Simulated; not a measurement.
# C4BH7F2, PBE: a self-consistent calculation at fixed positions

Program: an electronic-structure code (development build), plane waves with its own PAW datasets. The system is an isolated atom, molecule or cluster in a periodic box.

## Input

Lengths are in Å, energies in eV and positions fractional. Keys for the starting density, mixing and convergence are left out.

```yaml
crystal:
  lattice:
    - [12.541504, 0.0, 0.0]
    - [0.0, 11.799248, 0.0]
    - [0.0, 0.0, 11.142848]
  atoms:
    - { symbol: C, position: [0.457823225, 0.397913687, 0.485429882] }
    - { symbol: C, position: [0.581750509, 0.403250117, 0.484900958] }
    - { symbol: B, position: [0.634696957, 0.458975491, 0.566340193] }
    - { symbol: C, position: [0.413633372, 0.50148126, 0.425884529] }
    - { symbol: C, position: [0.428783807, 0.605472829, 0.511901468] }
    - { symbol: H, position: [0.433128186, 0.32532938, 0.436941957] }
    - { symbol: H, position: [0.433646565, 0.391564149, 0.576590925] }
    - { symbol: H, position: [0.621907924, 0.357516973, 0.411571459] }
    - { symbol: F, position: [0.69392492, 0.517938671, 0.655506227] }
    - { symbol: F, position: [0.30607508, 0.490124123, 0.413239953] }
    - { symbol: H, position: [0.445402247, 0.518944342, 0.344493773] }
    - { symbol: H, position: [0.510140816, 0.632760408, 0.500702147] }
    - { symbol: H, position: [0.412597678, 0.580695703, 0.601134339] }
    - { symbol: H, position: [0.380370914, 0.67467062, 0.488294596] }
kpoints:
  mp_grid: { grid: [1, 1, 1], shift: [0.0, 0.0, 0.0] }
magnetization:
  spin_polarized: false
scf:
  occupations: { method: fermi_dirac, width: 0.0145 }
  lower_state_search: "off"
hamiltonian:
  pseudopotentials: { kind: paw }
  xc: pbe
basis:
  ecutwfc: 420
```

## Result

- Free energy: -2886.1402 eV per cell, -206.1529 eV per atom (its zero depends on the PAW datasets)
- Energy extrapolated to zero smearing: -2886.1402 eV per cell
- Valence electrons: 40
- k-points at the start of the run: 1
- Spin: not polarised

Electrons near each atom are the smooth valence density's integral over a sphere (radii in Å: C 1.06, B 1.15, H 0.66, F 0.96). The spheres may overlap, only waves up to 11 Å⁻¹ are summed, and the values aren't ionic charges.

| Atom | Electrons |
|---|---|
| C 1 | 4.72 |
| C 2 | 4.57 |
| B 3 | 3.95 |
| C 4 | 5.03 |
| C 5 | 4.70 |
| H 6 | 0.92 |
| H 7 | 0.92 |
| H 8 | 0.83 |
| F 9 | 6.72 |
| F 10 | 6.85 |
| H 11 | 1.00 |
| H 12 | 0.89 |
| H 13 | 0.92 |
| H 14 | 0.92 |

Long-wave Fourier components of the smooth valence density, as its integral over the cell times exp(-iG·r), in electrons:

| h k l | d, Å | Re | Im |
|---|---|---|---|
| 1 0 0 | 12.541 | -26.4 | -2.25 |
| 0 1 0 | 11.799 | -34.3 | -2.52 |
| 0 0 1 | 11.143 | -33.0 | 0.39 |
| 1 1 0 | 8.594 | 23.3 | 3.98 |
| 1 -1 0 | 8.594 | 20.1 | -0.58 |
| 1 0 1 | 8.330 | 13.0 | 4.83 |
| 1 0 -1 | 8.330 | 32.5 | 2.93 |
| 0 1 1 | 8.101 | 26.2 | 1.94 |
| 0 1 -1 | 8.101 | 29.5 | 3.13 |
| 1 1 1 | 6.805 | -9.68 | -6.53 |
| 1 1 -1 | 6.805 | -30.9 | -4.40 |
| 1 -1 1 | 6.805 | -8.18 | -1.54 |
| 1 -1 -1 | 6.805 | -25.3 | -0.69 |
| 2 0 0 | 6.271 | 1.54 | 4.65 |

This state isn't known to be the ground state.
